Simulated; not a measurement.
# CoBr2O2H4, r2SCAN: a self-consistent calculation at fixed positions

Program: an electronic-structure code (development build), plane waves with its own PAW datasets. The cell is a known structure type with other elements put in, then strained and with its atoms displaced. It was generated, and needn't be a real material.

## Input

Lengths are in Å, energies in eV and positions fractional. Keys for the starting density, mixing and convergence are left out.

```yaml
crystal:
  lattice:
    - [3.828221, 4.330332, -0.014485]
    - [3.705179, -4.225622, -0.070435]
    - [0.528469, -0.016368, -3.711466]
  atoms:
    - { symbol: Co, position: [0.006862, 0.994886, 0.008646] }
    - { symbol: Br, position: [0.225718, 0.236805, 0.416975] }
    - { symbol: Br, position: [0.774334, 0.743774, 0.55551] }
    - { symbol: O, position: [0.225682, 0.756224, 0.016677] }
    - { symbol: O, position: [0.752869, 0.237943, 0.005059] }
    - { symbol: H, position: [0.375664, 0.753253, 0.809337] }
    - { symbol: H, position: [0.256572, 0.625394, 0.151181] }
    - { symbol: H, position: [0.6249, 0.229551, 0.199011] }
    - { symbol: H, position: [0.772824, 0.383093, 0.850485] }
kpoints:
  mp_grid: { grid: [3, 3, 5], shift: [0.0, 0.5, 0.5] }
magnetization:
  spin_polarized: false
scf:
  occupations: { method: fermi_dirac }
  lower_state_search: "off"
hamiltonian:
  pseudopotentials: { kind: paw }
  xc: r2scan
basis:
  ecutwfc: 500
```

## Result

- Free energy: -11918.9432 eV per cell, -1324.3270 eV per atom (its zero depends on the PAW datasets)
- Energy extrapolated to zero smearing: -11918.8624 eV per cell
- Valence electrons: 47
- k-points at the start of the run: 23
- Spin: not polarised

Electrons near each atom are the smooth valence density's integral over a sphere (radii in Å: Co 1.39, Br 1.40, O 0.95, H 0.66). The spheres may overlap, only waves up to 11 Å⁻¹ are summed, and the values aren't ionic charges.

| Atom | Electrons |
|---|---|
| Co 1 | 16.42 |
| Br 2 | 6.15 |
| Br 3 | 6.13 |
| O 4 | 6.01 |
| O 5 | 6.04 |
| H 6 | 0.74 |
| H 7 | 1.27 |
| H 8 | 1.00 |
| H 9 | 1.13 |

Long-wave Fourier components of the smooth valence density, as its integral over the cell times exp(-iG·r), in electrons:

| h k l | d, Å | Re | Im |
|---|---|---|---|
| 1 0 0 | 5.700 | 16.9 | -0.58 |
| 0 1 0 | 5.534 | 15.1 | 0.53 |
| 1 -1 0 | 4.276 | 10.9 | -2.02 |
| 1 1 0 | 3.722 | 17.3 | 0.17 |
| 0 0 1 | 3.705 | 17.6 | -2.06 |
| 1 0 1 | 3.272 | 9.31 | -1.53 |
| 0 1 1 | 3.268 | 10.2 | -0.80 |
| 1 0 -1 | 2.964 | 15.0 | 0.09 |
| 0 1 -1 | 2.919 | 14.6 | 1.09 |
| 1 1 1 | 2.852 | 26.7 | -0.11 |
| 2 0 0 | 2.850 | -2.21 | -2.05 |
| 1 -1 -1 | 2.819 | -1.79 | -0.48 |
| 1 -1 1 | 2.782 | -1.47 | -1.45 |
| 0 2 0 | 2.767 | -2.13 | -0.24 |

This state isn't known to be the ground state.
